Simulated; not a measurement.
# NiRh2Se4, PBE: a self-consistent calculation at fixed positions

Program: an electronic-structure code (development build), plane waves with its own PAW datasets. The cell is strained, with displaced atoms. It was generated, and needn't be a real material.

## Input

Lengths are in Å, energies in eV and positions fractional. Keys for the starting density, mixing and convergence are left out.

```yaml
crystal:
  lattice:
    - [-0.002262, 3.579291, 0.034487]
    - [6.201327, -0.003894, 0.008333]
    - [-2.899786, 1.740259, -5.236438]
  atoms:
    - { symbol: Ni, position: [0.988953, 0.998439, 0.008872] }
    - { symbol: Rh, position: [0.275488, 0.716956, 0.444876] }
    - { symbol: Rh, position: [0.741773, 0.285134, 0.533067] }
    - { symbol: Se, position: [0.370166, 0.980013, 0.261549] }
    - { symbol: Se, position: [0.652228, 0.016293, 0.723746] }
    - { symbol: Se, position: [0.876875, 0.49501, 0.260931] }
    - { symbol: Se, position: [0.041502, 0.568617, 0.783928] }
kpoints:
  mp_grid: { grid: [5, 4, 4], shift: [0.5, 0.0, 0.5] }
magnetization:
  spin_polarized: false
scf:
  occupations: { method: fermi_dirac }
  lower_state_search: "off"
hamiltonian:
  pseudopotentials: { kind: paw }
  xc: pbe
basis:
  ecutwfc: 420
```

## Result

- Free energy: -40522.5391 eV per cell, -5788.9342 eV per atom (its zero depends on the PAW datasets)
- Energy extrapolated to zero smearing: -40522.4753 eV per cell
- Valence electrons: 116
- k-points at the start of the run: 40
- Spin: not polarised

Electrons near each atom are the smooth valence density's integral over a sphere (radii in Å: Ni 1.38, Rh 1.40, Se 1.40). The spheres may overlap, only waves up to 11 Å⁻¹ are summed, and the values aren't ionic charges.

| Atom | Electrons |
|---|---|
| Ni 1 | 17.85 |
| Rh 2 | 16.93 |
| Rh 3 | 16.61 |
| Se 4 | 15.32 |
| Se 5 | 15.25 |
| Se 6 | 15.59 |
| Se 7 | 15.27 |

Long-wave Fourier components of the smooth valence density, as the integral over the cell of the density times exp(-iG·r), in electrons:

| h k l | d, Å | Re | Im |
|---|---|---|---|
| 0 1 0 | 5.426 | 11.2 | 5.88 |
| 0 1 -1 | 5.252 | 12.4 | 1.18 |
| 0 0 1 | 5.249 | -12.7 | -3.23 |
| 1 0 0 | 3.408 | 16.7 | 7.30 |
| 1 0 1 | 3.368 | 6.99 | 2.00 |
| 1 -1 1 | 3.100 | 15.0 | -1.40 |
| 0 2 -1 | 3.099 | 19.8 | 1.61 |
| 1 1 0 | 3.098 | 7.52 | -0.43 |
| 0 1 1 | 3.097 | 17.9 | 2.28 |
| 0 1 -2 | 3.000 | 21.8 | 4.02 |
| 0 2 0 | 2.713 | 31.6 | -6.08 |
| 1 -1 0 | 2.711 | -37.5 | -5.65 |
| 1 1 1 | 2.670 | -35.0 | 1.59 |
| 1 1 -1 | 2.666 | 24.0 | 4.81 |

This state isn't known to be the ground state. Spin polarisation was switched off, and a magnetic state may lie much lower.
